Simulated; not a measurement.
# Mn2P2Mg2, PBE: a self-consistent calculation at fixed positions

Program: an electronic-structure code (development build), plane waves with its own PAW datasets. The cell is a known structure type with other elements put in, at an estimated volume. It was generated, and needn't be a real material.

## Input

Lengths are in Å, energies in eV and positions fractional. Keys for the starting density, mixing and convergence are left out.

```yaml
crystal:
  lattice:
    - [3.954258, 0.0, 0.0]
    - [0.0, 3.954258, 0.0]
    - [0.0, 0.0, 6.526019]
  atoms:
    - { symbol: Mn, position: [0.75, 0.25, 0.5] }
    - { symbol: Mn, position: [0.25, 0.75, 0.5] }
    - { symbol: P, position: [0.25, 0.25, 0.7483] }
    - { symbol: P, position: [0.75, 0.75, 0.2517] }
    - { symbol: Mg, position: [0.25, 0.25, 0.1623] }
    - { symbol: Mg, position: [0.75, 0.75, 0.8377] }
kpoints:
  mp_grid: { grid: [5, 5, 3], shift: [0.5, 0.5, 0.0] }
magnetization:
  spin_polarized: false
scf:
  occupations: { method: methfessel_paxton, width: 0.0625 }
  lower_state_search: "off"
hamiltonian:
  pseudopotentials: { kind: paw }
  xc: pbe
basis:
  ecutwfc: 420
```

## Result

- Free energy: -13157.6725 eV per cell, -2192.9454 eV per atom (its zero depends on the PAW datasets)
- Energy extrapolated to zero smearing: -13157.6720 eV per cell
- Valence electrons: 60
- k-points at the start of the run: 12
- Spin: not polarised

Electrons near each atom are the smooth valence density's integral over a sphere (radii in Å: Mn 1.40, P 1.39, Mg 1.40). The spheres may overlap, only waves up to 11 Å⁻¹ are summed, and the values aren't ionic charges.

| Atom | Electrons |
|---|---|
| Mn 1 | 14.46 |
| Mn 2 | 14.46 |
| P 3 | 4.55 |
| P 4 | 4.55 |
| Mg 5 | 8.90 |
| Mg 6 | 8.90 |

Long-wave Fourier components of the smooth valence density, as its integral over the cell times exp(-iG·r), in electrons:

| h k l | d, Å | Re | Im |
|---|---|---|---|
| 0 0 1 | 6.526 | -18.2 | 0.00 |
| 0 1 1 | 3.382 | -8.21 | 0.00 |
| 0 1 -1 | 3.382 | 8.21 | 0.00 |
| 1 0 1 | 3.382 | -8.21 | 0.00 |
| 1 0 -1 | 3.382 | 8.21 | 0.00 |
| 0 0 2 | 3.263 | 11.0 | 0.00 |
| 1 1 0 | 2.796 | 3.17 | 0.00 |
| 1 -1 0 | 2.796 | -3.17 | 0.00 |
| 1 1 1 | 2.570 | -25.6 | 0.00 |
| 1 1 -1 | 2.570 | -25.6 | 0.00 |
| 1 -1 1 | 2.570 | 25.6 | 0.00 |
| 1 -1 -1 | 2.570 | 25.6 | 0.00 |
| 0 1 2 | 2.517 | -11.5 | 0.00 |
| 0 1 -2 | 2.517 | 11.5 | 0.00 |

This state isn't known to be the ground state.
